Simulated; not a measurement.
# S4Nb2Sn2, r2SCAN: a self-consistent calculation at fixed positions

Program: an electronic-structure code (development build), plane waves with its own PAW datasets. The cell is strained, with displaced atoms. It was generated, and needn't be a real material.

## Input

Lengths are in Å, energies in eV and positions fractional. Keys for the starting density, mixing and convergence are left out.

```yaml
crystal:
  lattice:
    - [3.182554, 0.032367, -0.055895]
    - [-1.563247, 2.866667, 0.017747]
    - [-0.292087, -0.061552, 16.867952]
  atoms:
    - { symbol: S, position: [0.971361, 0.00809, 0.163574] }
    - { symbol: S, position: [0.98066, 0.029629, 0.667938] }
    - { symbol: S, position: [0.033277, 0.920193, 0.333775] }
    - { symbol: S, position: [0.950073, 0.960033, 0.854293] }
    - { symbol: Nb, position: [0.191398, 0.54815, 0.253484] }
    - { symbol: Nb, position: [0.6732, 0.412547, 0.746323] }
    - { symbol: Sn, position: [0.953088, 0.117389, 0.005007] }
    - { symbol: Sn, position: [0.966179, 0.030327, 0.497083] }
kpoints:
  mp_grid: { grid: [6, 6, 1], shift: [0.0, 0.0, 0.0] }
magnetization:
  spin_polarized: false
scf:
  occupations: { method: fermi_dirac }
  lower_state_search: "off"
hamiltonian:
  pseudopotentials: { kind: paw }
  xc: r2scan
basis:
  ecutwfc: 500
```

## Result

- Free energy: -24831.2948 eV per cell, -3103.9118 eV per atom (its zero depends on the PAW datasets)
- Energy extrapolated to zero smearing: -24831.2551 eV per cell
- Valence electrons: 78
- k-points at the start of the run: 20
- Spin: not polarised

Electrons near each atom are the smooth valence density's integral over a sphere (radii in Å: S 1.32, Nb 1.40, Sn 1.40). The spheres may overlap, only waves up to 11 Å⁻¹ are summed, and the values aren't ionic charges.

| Atom | Electrons |
|---|---|
| S 1 | 5.73 |
| S 2 | 5.84 |
| S 3 | 5.97 |
| S 4 | 5.45 |
| Nb 5 | 12.17 |
| Nb 6 | 11.75 |
| Sn 7 | 12.16 |
| Sn 8 | 12.11 |

Long-wave Fourier components of the smooth valence density, as the integral over the cell of the density times exp(-iG·r), in electrons:

| h k l | d, Å | Re | Im |
|---|---|---|---|
| 0 0 1 | 16.860 | 0.20 | -1.01 |
| 0 0 2 | 8.430 | -7.32 | 0.14 |
| 0 0 3 | 5.620 | 1.73 | -0.31 |
| 0 0 4 | 4.215 | 29.0 | 0.88 |
| 0 0 5 | 3.372 | -4.17 | -2.47 |
| 0 1 0 | 2.882 | 11.2 | -6.92 |
| 0 1 -1 | 2.844 | -7.00 | -4.12 |
| 0 1 1 | 2.838 | 4.65 | -3.38 |
| 0 0 6 | 2.810 | 11.6 | -2.29 |
| 1 0 0 | 2.808 | 23.3 | 4.41 |
| 1 0 -1 | 2.786 | 12.2 | 7.06 |
| 1 -1 0 | 2.762 | 14.8 | 7.93 |
| 1 0 1 | 2.755 | -11.9 | -4.34 |
| 1 -1 -1 | 2.737 | -11.9 | 0.87 |

This state isn't known to be the ground state.
